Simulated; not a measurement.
# K2Au2Os2, r2SCAN with spin-orbit coupling: a self-consistent calculation at fixed positions

Program: an electronic-structure code (development build), plane waves with its own PAW datasets. The cell is a known structure type with other elements put in, at an estimated volume. It was generated, and needn't be a real material.

## Input

Lengths are in Å, energies in eV and positions fractional. Keys for the starting density, mixing and convergence are left out.

```yaml
crystal:
  lattice:
    - [4.524913, 0.0, 0.0]
    - [-2.262457, 3.918692, 0.0]
    - [0.0, 0.0, 7.475186]
  atoms:
    - { symbol: K, position: [0.3333, 0.6667, 0.48] }
    - { symbol: K, position: [0.6666, 0.3333, 0.98] }
    - { symbol: Au, position: [0.3333, 0.6667, 0.046] }
    - { symbol: Au, position: [0.6666, 0.3333, 0.546] }
    - { symbol: Os, position: [0.0, 0.0, 0.0] }
    - { symbol: Os, position: [0.0, 0.0, 0.5] }
kpoints:
  mp_grid: { grid: [5, 5, 3], shift: [0.0, 0.0, 0.5] }
magnetization:
  noncollinear: true
  spin_orbit: true
scf:
  occupations: { method: fermi_dirac }
hamiltonian:
  pseudopotentials: { kind: paw_fr }
  xc: r2scan
basis:
  ecutwfc: 500
```

## Result

- Free energy: -52092.7092 eV per cell, -8682.1182 eV per atom (its zero depends on the PAW datasets)
- Energy extrapolated to zero smearing: -52092.5626 eV per cell
- Valence electrons: 88
- k-points at the start of the run: 24
- Spin: spinor wavefunctions, with every site's spin moment under 0.01 μB

Electrons near each atom are the smooth valence density's integral over a sphere (radii in Å: K 1.40, Au 1.40, Os 1.40). The spheres may overlap, only waves up to 11 Å⁻¹ are summed, and the values aren't ionic charges.

| Atom | Electrons |
|---|---|
| K 1 | 8.41 |
| K 2 | 8.41 |
| Au 3 | 18.08 |
| Au 4 | 18.08 |
| Os 5 | 14.73 |
| Os 6 | 14.73 |

Long-wave Fourier components of the smooth valence density, as its integral over the cell times exp(-iG·r), in electrons:

| h k l | d, Å | Re | Im |
|---|---|---|---|
| 0 1 0 | 3.919 | 2.43 | 0.00 |
| 1 0 0 | 3.919 | 2.42 | -0.01 |
| 1 -1 0 | 3.919 | 2.42 | -0.01 |
| 0 0 2 | 3.738 | 56.5 | -12.1 |
| 0 1 1 | 3.471 | 7.69 | 12.1 |
| 0 1 -1 | 3.471 | -7.69 | 12.1 |
| 1 0 1 | 3.471 | -7.68 | -12.1 |
| 1 0 -1 | 3.471 | 7.69 | -12.1 |
| 1 -1 1 | 3.471 | 7.68 | 12.1 |
| 1 -1 -1 | 3.471 | -7.69 | 12.1 |
| 0 1 2 | 2.705 | 2.97 | 4.57 |
| 0 1 -2 | 2.705 | 2.97 | -4.57 |
| 1 0 2 | 2.705 | 2.96 | 4.57 |
| 1 0 -2 | 2.705 | 2.96 | -4.58 |

A later search on this cell and these settings reached a state 25 meV per atom lower, so the state above isn't the ground state.
